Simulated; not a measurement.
# Ge2Al2Sr3, PBEsol: a self-consistent calculation at fixed positions

Program: an electronic-structure code (development build), plane waves with its own PAW datasets. The cell is a known structure type with other elements put in, at an estimated volume. It was generated, and needn't be a real material.

## Input

Lengths are in Å, energies in eV and positions fractional. Keys for the starting density, mixing and convergence are left out.

```yaml
crystal:
  lattice:
    - [0.0, 0.0, 4.846024]
    - [4.376516, 0.0, 0.0]
    - [2.188258, 9.701359, -2.423012]
  atoms:
    - { symbol: Ge, position: [0.3584, 0.6416, 0.7168] }
    - { symbol: Ge, position: [0.6416, 0.3584, 0.2832] }
    - { symbol: Al, position: [0.4351, 0.0649, 0.8702] }
    - { symbol: Al, position: [0.5649, 0.9351, 0.1298] }
    - { symbol: Sr, position: [0.0, 0.5, 0.0] }
    - { symbol: Sr, position: [0.1832, 0.8168, 0.3664] }
    - { symbol: Sr, position: [0.8168, 0.1832, 0.6336] }
kpoints:
  mp_grid: { grid: [4, 4, 2], shift: [0.0, 0.5, 0.5] }
magnetization:
  spin_polarized: false
scf:
  occupations: { method: fermi_dirac }
  lower_state_search: "off"
hamiltonian:
  pseudopotentials: { kind: paw }
  xc: pbesol
basis:
  ecutwfc: 420
```

## Result

- Free energy: -20036.3065 eV per cell, -2862.3295 eV per atom (its zero depends on the PAW datasets)
- Energy extrapolated to zero smearing: -20036.2657 eV per cell
- Valence electrons: 64
- k-points at the start of the run: 16
- Spin: not polarised

Electrons near each atom are the smooth valence density's integral over a sphere (radii in Å: Ge 1.40, Al 1.40, Sr 1.40). The spheres may overlap, only waves up to 11 Å⁻¹ are summed, and the values aren't ionic charges.

| Atom | Electrons |
|---|---|
| Ge 1 | 12.88 |
| Ge 2 | 12.88 |
| Al 3 | 2.06 |
| Al 4 | 2.06 |
| Sr 5 | 8.03 |
| Sr 6 | 8.04 |
| Sr 7 | 8.04 |

Long-wave Fourier components of the smooth valence density, as its integral over the cell times exp(-iG·r), in electrons:

| h k l | d, Å | Re | Im |
|---|---|---|---|
| 0 0 1 | 9.701 | -5.00 | 0.00 |
| 0 0 2 | 4.851 | -16.7 | 0.00 |
| 1 0 0 | 4.702 | -5.30 | 0.00 |
| 1 0 -1 | 4.702 | -5.30 | 0.00 |
| 0 1 0 | 4.269 | -13.1 | 0.00 |
| 0 1 1 | 4.269 | -13.1 | 0.00 |
| 1 0 1 | 3.878 | 13.6 | 0.00 |
| 1 0 -2 | 3.878 | 13.6 | 0.00 |
| 0 1 2 | 3.625 | 3.68 | 0.00 |
| 0 1 -1 | 3.625 | 3.68 | 0.00 |
| 1 1 0 | 3.248 | 24.0 | 0.00 |
| 1 -1 -1 | 3.248 | 24.0 | 0.00 |
| 0 0 3 | 3.234 | 24.3 | 0.00 |
| 1 1 1 | 3.080 | -16.0 | 0.00 |

This state isn't known to be the ground state.
